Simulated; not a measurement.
# I4F4O8, PBE: a self-consistent calculation at fixed positions

Program: an electronic-structure code (development build), plane waves with its own PAW datasets. The cell is a slab in vacuum. It was generated, and needn't be a real material.

## Input

Lengths are in Å, energies in eV and positions fractional. Keys for the starting density, mixing and convergence are left out.

```yaml
crystal:
  lattice:
    - [7.852948, 0.0, 0.0]
    - [0.088414, -5.63374, 0.0]
    - [0.0, 0.0, 14.340377]
  atoms:
    - { symbol: I, position: [0.17265, 0.605626, 0.079545] }
    - { symbol: I, position: [0.66172, 0.391139, 0.112655] }
    - { symbol: I, position: [0.830853, 0.921227, 0.269508] }
    - { symbol: I, position: [0.35099, 0.104577, 0.297119] }
    - { symbol: F, position: [0.09216, 0.326425, 0.140256] }
    - { symbol: F, position: [0.584994, 0.685718, 0.041863] }
    - { symbol: F, position: [0.920988, 0.177328, 0.329161] }
    - { symbol: F, position: [0.420062, 0.816653, 0.236807] }
    - { symbol: O, position: [0.248959, 0.441915, 0.355386] }
    - { symbol: O, position: [0.739998, 0.55254, 0.21169] }
    - { symbol: O, position: [0.738984, 0.03974, 0.169954] }
    - { symbol: O, position: [0.262552, 0.967394, 0.028774] }
    - { symbol: O, position: [0.949836, 0.685869, 0.043592] }
    - { symbol: O, position: [0.440365, 0.347313, 0.148674] }
    - { symbol: O, position: [0.048157, 0.843785, 0.228484] }
    - { symbol: O, position: [0.555413, 0.175189, 0.337694] }
kpoints:
  mp_grid: { grid: [3, 3, 1], shift: [0.0, 0.5, 0.0] }
magnetization:
  spin_polarized: false
scf:
  occupations: { method: fermi_dirac }
  lower_state_search: "off"
hamiltonian:
  pseudopotentials: { kind: paw }
  xc: pbe
basis:
  ecutwfc: 420
```

## Result

- Free energy: -37796.7497 eV per cell, -2362.2969 eV per atom (its zero depends on the PAW datasets)
- Energy extrapolated to zero smearing: -37796.6191 eV per cell
- Valence electrons: 144
- k-points at the start of the run: 5
- Spin: not polarised

Electrons near each atom are the smooth valence density's integral over a sphere (radii in Å: I 1.40, F 0.96, O 0.95). The spheres may overlap, only waves up to 11 Å⁻¹ are summed, and the values aren't ionic charges.

| Atom | Electrons |
|---|---|
| I 1 | 15.20 |
| I 2 | 15.63 |
| I 3 | 16.06 |
| I 4 | 15.49 |
| F 5 | 6.71 |
| F 6 | 6.64 |
| F 7 | 6.75 |
| F 8 | 6.72 |
| O 9 | 5.31 |
| O 10 | 5.72 |
| O 11 | 5.83 |
| O 12 | 5.27 |
| O 13 | 5.55 |
| O 14 | 5.65 |
| O 15 | 5.63 |
| O 16 | 5.69 |

Long-wave Fourier components of the smooth valence density, as the integral over the cell of the density times exp(-iG·r), in electrons:

| h k l | d, Å | Re | Im |
|---|---|---|---|
| 0 0 1 | 14.340 | 41.9 | -105 |
| 1 0 0 | 7.852 | -3.63 | -0.14 |
| 0 0 2 | 7.170 | -31.3 | -29.6 |
| 1 0 1 | 6.887 | 6.07 | 3.93 |
| 1 0 -1 | 6.887 | -3.08 | -3.23 |
| 0 1 0 | 5.634 | 1.98 | -1.85 |
| 1 0 2 | 5.295 | 9.65 | -12.3 |
| 1 0 -2 | 5.295 | -4.43 | -9.80 |
| 0 1 1 | 5.244 | -30.1 | 4.83 |
| 0 1 -1 | 5.244 | -14.3 | 26.2 |
| 0 0 3 | 4.780 | 15.1 | -6.40 |
| 1 1 0 | 4.612 | 1.02 | 16.0 |
| 1 -1 0 | 4.544 | 0.58 | -10.2 |
| 0 1 2 | 4.430 | -18.1 | 39.8 |

This state isn't known to be the ground state.
